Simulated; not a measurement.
# F2Cl2Se4Pb2, a composed functional: a self-consistent calculation at fixed positions

Program: an electronic-structure code (development build), plane waves with its own PAW datasets. The cell is a known structure type with other elements put in, then strained and with its atoms displaced. It was generated, and needn't be a real material.

## Input

Lengths are in Å, energies in eV and positions fractional. Keys for the starting density, mixing and convergence are left out.

```yaml
crystal:
  lattice:
    - [3.320465, 3.299947, 0.002417]
    - [3.299772, -3.279008, -0.005846]
    - [0.962732, -0.010175, -10.550731]
  atoms:
    - { symbol: F, position: [0.628447, 0.371321, 0.500296] }
    - { symbol: F, position: [0.363944, 0.62264, 0.500192] }
    - { symbol: Cl, position: [0.268231, 0.28331, 0.878805] }
    - { symbol: Cl, position: [0.722532, 0.721564, 0.120416] }
    - { symbol: Se, position: [0.785639, 0.324331, 0.609481] }
    - { symbol: Se, position: [0.658867, 0.20995, 0.390022] }
    - { symbol: Se, position: [0.223093, 0.670056, 0.385952] }
    - { symbol: Se, position: [0.331266, 0.79253, 0.610329] }
    - { symbol: Pb, position: [0.777421, 0.777733, 0.780015] }
    - { symbol: Pb, position: [0.22818, 0.218864, 0.218034] }
kpoints:
  mp_grid: { grid: [4, 4, 2], shift: [0.5, 0.0, 0.0] }
magnetization:
  spin_polarized: false
scf:
  occupations: { method: fermi_dirac, width: 0.0496 }
  lower_state_search: "off"
hamiltonian:
  pseudopotentials: { kind: paw }
  xc: { exchange: r2scan, correlation: pbe }
basis:
  ecutwfc: 500
```

## Result

- Free energy: -49509.4872 eV per cell, -4950.9487 eV per atom (its zero depends on the PAW datasets)
- Energy extrapolated to zero smearing: -49509.4805 eV per cell
- Valence electrons: 120
- k-points at the start of the run: 16
- Spin: not polarised

Electrons near each atom are the smooth valence density's integral over a sphere (radii in Å: F 0.96, Cl 1.28, Se 1.40, Pb 1.40). The spheres may overlap, only waves up to 11 Å⁻¹ are summed, and the values aren't ionic charges.

| Atom | Electrons |
|---|---|
| F 1 | 7.89 |
| F 2 | 7.82 |
| Cl 3 | 6.17 |
| Cl 4 | 6.17 |
| Se 5 | 17.55 |
| Se 6 | 17.44 |
| Se 7 | 17.52 |
| Se 8 | 17.24 |
| Pb 9 | 11.77 |
| Pb 10 | 11.78 |

Long-wave Fourier components of the smooth valence density, as its integral over the cell times exp(-iG·r), in electrons:

| h k l | d, Å | Re | Im |
|---|---|---|---|
| 0 0 1 | 10.550 | -46.0 | -0.24 |
| 0 0 2 | 5.275 | 2.59 | -0.14 |
| 1 0 0 | 4.672 | -15.0 | -0.85 |
| 0 1 0 | 4.642 | -12.3 | -0.35 |
| 1 0 1 | 4.375 | -0.65 | 1.58 |
| 0 1 1 | 4.356 | -1.76 | 0.72 |
| 1 0 -1 | 4.176 | 27.7 | -1.11 |
| 0 1 -1 | 4.149 | 24.4 | 0.31 |
| 1 0 2 | 3.612 | -5.87 | -0.44 |
| 0 1 2 | 3.605 | -7.09 | -1.73 |
| 0 0 3 | 3.517 | -1.91 | 0.31 |
| 1 0 -2 | 3.393 | -15.9 | 1.27 |
| 0 1 -2 | 3.376 | -14.7 | -0.11 |
| 1 1 0 | 3.296 | 21.5 | 0.66 |

This state isn't known to be the ground state.
